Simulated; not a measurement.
# Si2Zr2Br8, PBEsol: a self-consistent calculation at fixed positions

Program: an electronic-structure code (development build), plane waves with its own PAW datasets. The cell is a known structure type with other elements put in, at an estimated volume. It was generated, and needn't be a real material.

## Input

Lengths are in Å, energies in eV and positions fractional. Keys for the starting density, mixing and convergence are left out.

```yaml
crystal:
  lattice:
    - [-4.471156, 4.471156, 4.046004]
    - [4.471156, -4.471156, 4.046004]
    - [4.471156, 4.471156, -4.046004]
  atoms:
    - { symbol: Si, position: [0.375, 0.625, 0.75] }
    - { symbol: Si, position: [0.625, 0.375, 0.25] }
    - { symbol: Zr, position: [0.875, 0.125, 0.75] }
    - { symbol: Zr, position: [0.125, 0.875, 0.25] }
    - { symbol: Br, position: [0.2612, 0.1954, 0.0658] }
    - { symbol: Br, position: [0.1954, 0.6296, 0.9342] }
    - { symbol: Br, position: [0.6296, 0.1954, 0.4342] }
    - { symbol: Br, position: [0.1954, 0.2612, 0.5658] }
    - { symbol: Br, position: [0.7388, 0.8046, 0.9342] }
    - { symbol: Br, position: [0.8046, 0.7388, 0.4342] }
    - { symbol: Br, position: [0.3704, 0.8046, 0.5658] }
    - { symbol: Br, position: [0.8046, 0.3704, 0.0658] }
kpoints:
  mp_grid: { grid: [3, 3, 3], shift: [0.0, 0.0, 0.0] }
magnetization:
  spin_polarized: false
scf:
  occupations: { method: fermi_dirac, width: 0.0745 }
  lower_state_search: "off"
hamiltonian:
  pseudopotentials: { kind: paw }
  xc: pbesol
basis:
  ecutwfc: 420
```

## Result

- Free energy: -31391.2055 eV per cell, -2615.9338 eV per atom (its zero depends on the PAW datasets)
- Energy extrapolated to zero smearing: -31391.0248 eV per cell
- Valence electrons: 88
- k-points at the start of the run: 6
- Spin: not polarised

Electrons near each atom are the smooth valence density's integral over a sphere (radii in Å: Si 1.40, Zr 1.40, Br 1.40). The spheres may overlap, only waves up to 11 Å⁻¹ are summed, and the values aren't ionic charges.

| Atom | Electrons |
|---|---|
| Si 1 | 4.11 |
| Si 2 | 4.11 |
| Zr 3 | 9.96 |
| Zr 4 | 9.96 |
| Br 5 | 6.23 |
| Br 6 | 6.23 |
| Br 7 | 6.23 |
| Br 8 | 6.23 |
| Br 9 | 6.23 |
| Br 10 | 6.23 |
| Br 11 | 6.23 |
| Br 12 | 6.23 |

Long-wave Fourier components of the smooth valence density, as its integral over the cell times exp(-iG·r), in electrons:

| h k l | d, Å | Re | Im |
|---|---|---|---|
| 0 1 0 | 6.000 | 8.82 | 0.00 |
| 0 1 -1 | 6.000 | -8.82 | 0.00 |
| 1 0 0 | 6.000 | 8.82 | 0.00 |
| 1 0 -1 | 6.000 | 8.82 | 0.00 |
| 1 -1 1 | 4.471 | -26.8 | 0.00 |
| 1 -1 -1 | 4.471 | 26.8 | 0.00 |
| 0 1 1 | 3.585 | -1.21 | 0.00 |
| 0 1 -2 | 3.585 | 1.21 | 0.00 |
| 1 0 1 | 3.585 | 1.21 | 0.00 |
| 1 -2 1 | 3.585 | 1.21 | 0.00 |
| 1 0 -2 | 3.585 | 1.21 | 0.00 |
| 1 -2 0 | 3.585 | 1.21 | 0.00 |
| 2 -1 0 | 3.585 | 1.21 | 0.00 |
| 2 -1 -1 | 3.585 | -1.21 | 0.00 |

This state isn't known to be the ground state.
